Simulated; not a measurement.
# COAlH4Cl, r2SCAN: a self-consistent calculation at fixed positions

Program: an electronic-structure code (development build), plane waves with its own PAW datasets. The system is an isolated atom, molecule or cluster in a periodic box.

## Input

Lengths are in Å, energies in eV and positions fractional. Keys for the starting density, mixing and convergence are left out.

```yaml
crystal:
  lattice:
    - [11.988345, 0.0, 0.0]
    - [0.0, 12.383569, 0.0]
    - [0.0, 0.0, 11.054309]
  atoms:
    - { symbol: C, position: [0.433956921, 0.560072105, 0.498338084] }
    - { symbol: O, position: [0.432601586, 0.46015595, 0.452551262] }
    - { symbol: Al, position: [0.578291787, 0.38745287, 0.48575368] }
    - { symbol: H, position: [0.475731881, 0.56832484, 0.581403182] }
    - { symbol: H, position: [0.356025458, 0.584119082, 0.519818239] }
    - { symbol: Cl, position: [0.488634198, 0.655337183, 0.392242517] }
    - { symbol: H, position: [0.621914039, 0.381954209, 0.613892112] }
    - { symbol: H, position: [0.643974542, 0.344662817, 0.386107888] }
kpoints:
  mp_grid: { grid: [1, 1, 1], shift: [0.0, 0.0, 0.0] }
magnetization:
  spin_polarized: false
scf:
  occupations: { method: fermi_dirac, width: 0.0989 }
  lower_state_search: "off"
hamiltonian:
  pseudopotentials: { kind: paw }
  xc: r2scan
basis:
  ecutwfc: 500
```

## Result

- Free energy: -2506.9023 eV per cell, -313.3628 eV per atom (its zero depends on the PAW datasets)
- Energy extrapolated to zero smearing: -2506.9023 eV per cell
- Valence electrons: 24
- k-points at the start of the run: 1
- Spin: not polarised

Electrons near each atom are the smooth valence density's integral over a sphere (radii in Å: C 1.06, O 0.95, Al 1.40, H 0.66, Cl 1.28). The spheres may overlap, only waves up to 11 Å⁻¹ are summed, and the values aren't ionic charges.

| Atom | Electrons |
|---|---|
| C 1 | 5.02 |
| O 2 | 5.91 |
| Al 3 | 2.40 |
| H 4 | 0.95 |
| H 5 | 1.01 |
| Cl 6 | 6.36 |
| H 7 | 0.72 |
| H 8 | 0.75 |

Long-wave Fourier components of the smooth valence density, as its integral over the cell times exp(-iG·r), in electrons:

| h k l | d, Å | Re | Im |
|---|---|---|---|
| 0 1 0 | 12.384 | -18.1 | 3.30 |
| 1 0 0 | 11.988 | -20.8 | -2.73 |
| 0 0 1 | 11.054 | -20.4 | -5.75 |
| 1 1 0 | 8.613 | 18.3 | -0.71 |
| 1 -1 0 | 8.613 | 13.1 | 6.78 |
| 0 1 1 | 8.247 | 18.3 | 1.14 |
| 0 1 -1 | 8.247 | 13.3 | -5.98 |
| 1 0 1 | 8.127 | 16.9 | 8.16 |
| 1 0 -1 | 8.127 | 18.4 | -2.40 |
| 1 1 1 | 6.794 | -17.5 | -3.76 |
| 1 1 -1 | 6.794 | -13.9 | 3.14 |
| 1 -1 1 | 6.794 | -8.37 | -8.91 |
| 1 -1 -1 | 6.794 | -14.9 | -2.70 |
| 0 2 0 | 6.192 | 6.27 | -2.79 |

This state isn't known to be the ground state.
